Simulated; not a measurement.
# F6FeNb, r2SCAN +U: a self-consistent calculation at fixed positions

Program: an electronic-structure code (development build), plane waves with its own PAW datasets. The cell matches entry 1000244 of the Crystallography Open Database, at 0.963 times its volume per atom.

## Input

Lengths are in Å, energies in eV and positions fractional. Keys for the starting density, mixing and convergence are left out.

```yaml
crystal:
  lattice:
    - [2.66367119, 1.53786989, 4.65678778]
    - [-2.66367119, 1.53786989, 4.65678778]
    - [0.0, -3.07573977, 4.65678778]
  atoms:
    - { symbol: F, position: [0.3557, 0.1713, 0.7379] }
    - { symbol: F, position: [0.7379, 0.3557, 0.1713] }
    - { symbol: F, position: [0.1713, 0.7379, 0.3557] }
    - { symbol: F, position: [0.6443, 0.8287, 0.2621] }
    - { symbol: F, position: [0.2621, 0.6443, 0.8287] }
    - { symbol: F, position: [0.8287, 0.2621, 0.6443] }
    - { symbol: Fe, position: [0.0, 0.0, 0.0] }
    - { symbol: Nb, position: [0.5, 0.5, 0.5] }
kpoints:
  mp_grid: { grid: [4, 4, 4], shift: [0.0, 0.0, 0.0] }
magnetization:
  spin_polarized: true
scf:
  occupations: { method: methfessel_paxton, width: 0.0128 }
hamiltonian:
  pseudopotentials: { kind: paw }
  xc: r2scan
  hubbard:
    projectors: all-electron-ortho-atomic
    sites:
      - { species: Fe, l: d, u_eff: 4.89 }
      - { species: Nb, l: d, u_eff: 2.92 }
basis:
  ecutwfc: 500
```

## Result

- Free energy: -13910.3642 eV per cell, -1738.7955 eV per atom (its zero depends on the PAW datasets)
- Energy extrapolated to zero smearing: -13910.3642 eV per cell
- Valence electrons: 71
- k-points at the start of the run: 36 (the crystal's symmetry wasn't imposed)
- Spin: collinear
- Total spin moment of the cell: about 3.0 μB

Electrons near each atom are the smooth valence density's integral over a sphere (radii in Å: F 0.96, Fe 1.40, Nb 1.40). The spheres may overlap, only waves up to 11 Å⁻¹ are summed, and the values aren't ionic charges. The spin moments are the program's own, from other spheres that don't overlap.

| Atom | Electrons | Spin moment, μB |
|---|---|---|
| F 1 | 6.84 | -0.01 |
| F 2 | 6.83 | 0.01 |
| F 3 | 6.83 | 0.01 |
| F 4 | 6.84 | -0.01 |
| F 5 | 6.83 | 0.01 |
| F 6 | 6.83 | 0.01 |
| Fe 7 | 15.12 | 3.54 |
| Nb 8 | 12.59 | -0.44 |

Long-wave Fourier components of the smooth valence density, as its integral over the cell times exp(-iG·r), in electrons:

| h k l | d, Å | Re | Im |
|---|---|---|---|
| 1 1 1 | 4.657 | 0.49 | 0.00 |
| 1 0 0 | 4.381 | 1.44 | 0.00 |
| 0 1 0 | 4.381 | 1.46 | 0.00 |
| 0 0 1 | 4.381 | 1.38 | 0.00 |
| 0 1 1 | 3.850 | 29.1 | 0.00 |
| 1 0 1 | 3.850 | 29.1 | 0.00 |
| 1 1 0 | 3.850 | 29.1 | 0.00 |
| 1 2 1 | 2.785 | 10.1 | 0.00 |
| 2 1 1 | 2.785 | 10.1 | 0.00 |
| 1 1 2 | 2.785 | 10.2 | 0.00 |
| 1 -1 0 | 2.664 | 3.37 | 0.00 |
| 0 1 -1 | 2.664 | 3.49 | 0.00 |
| 1 0 -1 | 2.664 | 3.46 | 0.00 |
| 1 2 2 | 2.390 | 5.55 | 0.00 |

This state isn't known to be the ground state.
